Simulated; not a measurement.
# Sm2Cs2Cd2Se6, PBE: a self-consistent calculation at fixed positions

Program: an electronic-structure code (development build), plane waves with its own PAW datasets. The cell is strained, with displaced atoms. It was generated, and needn't be a real material.

## Input

Lengths are in Å, energies in eV and positions fractional. Keys for the starting density, mixing and convergence are left out.

```yaml
crystal:
  lattice:
    - [4.498232, -0.041454, 0.053977]
    - [2.325185, -7.826273, -0.035707]
    - [-0.140621, -0.089009, -11.139752]
  atoms:
    - { symbol: Sm, position: [0.971554, 0.99815, 0.998213] }
    - { symbol: Sm, position: [0.014068, 0.008516, 0.496619] }
    - { symbol: Cs, position: [0.73926, 0.511581, 0.752586] }
    - { symbol: Cs, position: [0.282475, 0.503287, 0.256096] }
    - { symbol: Cd, position: [0.486723, 0.064629, 0.757812] }
    - { symbol: Cd, position: [0.553902, 0.907643, 0.250373] }
    - { symbol: Se, position: [0.351428, 0.24145, 0.950921] }
    - { symbol: Se, position: [0.601428, 0.743719, 0.447462] }
    - { symbol: Se, position: [0.633332, 0.726571, 0.059032] }
    - { symbol: Se, position: [0.36782, 0.255745, 0.540059] }
    - { symbol: Se, position: [0.061711, 0.866108, 0.747122] }
    - { symbol: Se, position: [0.929855, 0.114459, 0.25012] }
kpoints:
  mp_grid: { grid: [4, 3, 2], shift: [0.0, 0.0, 0.0] }
magnetization:
  spin_polarized: false
scf:
  occupations: { method: fermi_dirac }
  lower_state_search: "off"
hamiltonian:
  pseudopotentials: { kind: paw }
  xc: pbe
basis:
  ecutwfc: 420
```

## Result

- Free energy: -77160.4827 eV per cell, -6430.0402 eV per atom (its zero depends on the PAW datasets)
- Energy extrapolated to zero smearing: -77159.6573 eV per cell
- Valence electrons: 186
- k-points at the start of the run: 14
- Spin: not polarised

Electrons near each atom are the smooth valence density's integral over a sphere (radii in Å: Sm 1.40, Cs 1.40, Cd 1.40, Se 1.40). The spheres may overlap, only waves up to 11 Å⁻¹ are summed, and the values aren't ionic charges.

| Atom | Electrons |
|---|---|
| Sm 1 | 13.60 |
| Sm 2 | 13.59 |
| Cs 3 | 6.69 |
| Cs 4 | 6.70 |
| Cd 5 | 18.75 |
| Cd 6 | 18.82 |
| Se 7 | 15.02 |
| Se 8 | 15.03 |
| Se 9 | 15.00 |
| Se 10 | 14.95 |
| Se 11 | 15.06 |
| Se 12 | 15.06 |

Long-wave Fourier components of the smooth valence density, as its integral over the cell times exp(-iG·r), in electrons:

| h k l | d, Å | Re | Im |
|---|---|---|---|
| 0 0 1 | 11.136 | -0.05 | -2.29 |
| 0 1 0 | 7.804 | 65.0 | 4.14 |
| 0 1 1 | 6.441 | 14.8 | 1.41 |
| 0 1 -1 | 6.342 | -13.6 | -0.93 |
| 0 0 2 | 5.568 | -4.21 | 3.30 |
| 0 1 2 | 4.568 | -12.5 | -3.89 |
| 0 1 -2 | 4.498 | -18.6 | -10.0 |
| 1 1 0 | 4.343 | -19.3 | -0.73 |
| 1 0 0 | 4.299 | -22.3 | 3.07 |
| 1 1 -1 | 4.073 | 16.9 | 4.26 |
| 1 0 -1 | 4.049 | -17.1 | 2.23 |
| 1 1 1 | 4.020 | -23.2 | 0.50 |
| 1 0 1 | 3.973 | 20.7 | 6.12 |
| 0 2 0 | 3.902 | -2.41 | -3.86 |

This state isn't known to be the ground state.
